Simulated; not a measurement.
# SeZn2Cl6, r2SCAN: a self-consistent calculation at fixed positions

Program: an electronic-structure code (development build), plane waves with its own PAW datasets. The cell is a known structure type with other elements put in, at an estimated volume. It was generated, and needn't be a real material.

## Input

Lengths are in Å, energies in eV and positions fractional. Keys for the starting density, mixing and convergence are left out.

```yaml
crystal:
  lattice:
    - [0.0, 4.639557, 4.639557]
    - [4.639557, 0.0, 4.639557]
    - [4.639557, 4.639557, 0.0]
  atoms:
    - { symbol: Se, position: [0.0, 0.0, 0.0] }
    - { symbol: Zn, position: [0.25, 0.25, 0.25] }
    - { symbol: Zn, position: [0.75, 0.75, 0.75] }
    - { symbol: Cl, position: [0.76, 0.24, 0.24] }
    - { symbol: Cl, position: [0.24, 0.76, 0.24] }
    - { symbol: Cl, position: [0.24, 0.76, 0.76] }
    - { symbol: Cl, position: [0.76, 0.24, 0.76] }
    - { symbol: Cl, position: [0.24, 0.24, 0.76] }
    - { symbol: Cl, position: [0.76, 0.76, 0.24] }
kpoints:
  mp_grid: { grid: [4, 4, 4], shift: [0.0, 0.0, 0.0] }
magnetization:
  spin_polarized: false
scf:
  occupations: { method: fermi_dirac }
  lower_state_search: "off"
hamiltonian:
  pseudopotentials: { kind: paw }
  xc: r2scan
basis:
  ecutwfc: 500
```

## Result

- Free energy: -18631.2011 eV per cell, -2070.1335 eV per atom (its zero depends on the PAW datasets)
- Energy extrapolated to zero smearing: -18631.1267 eV per cell
- Valence electrons: 82
- k-points at the start of the run: 8
- Spin: not polarised

Electrons near each atom are the smooth valence density's integral over a sphere (radii in Å: Se 1.40, Zn 1.40, Cl 1.28). The spheres may overlap, only waves up to 11 Å⁻¹ are summed, and the values aren't ionic charges.

| Atom | Electrons |
|---|---|
| Se 1 | 15.58 |
| Zn 2 | 10.56 |
| Zn 3 | 10.56 |
| Cl 4 | 6.26 |
| Cl 5 | 6.26 |
| Cl 6 | 6.26 |
| Cl 7 | 6.26 |
| Cl 8 | 6.26 |
| Cl 9 | 6.26 |

Long-wave Fourier components of the smooth valence density, as its integral over the cell times exp(-iG·r), in electrons:

| h k l | d, Å | Re | Im |
|---|---|---|---|
| 0 0 1 | 5.357 | 15.8 | 0.00 |
| 0 1 0 | 5.357 | 15.8 | 0.00 |
| 1 0 0 | 5.357 | 15.8 | 0.00 |
| 1 1 1 | 5.357 | 15.8 | 0.00 |
| 0 1 1 | 4.640 | 3.64 | 0.00 |
| 1 0 1 | 4.640 | 3.64 | 0.00 |
| 1 1 0 | 4.640 | 3.64 | 0.00 |
| 0 1 -1 | 3.281 | 20.9 | 0.00 |
| 1 0 -1 | 3.281 | 20.9 | 0.00 |
| 1 1 2 | 3.281 | 20.9 | 0.00 |
| 1 2 1 | 3.281 | 20.9 | 0.00 |
| 1 -1 0 | 3.281 | 20.9 | 0.00 |
| 2 1 1 | 3.281 | 20.9 | 0.00 |
| 0 1 2 | 2.798 | 9.80 | 0.00 |

This state isn't known to be the ground state.
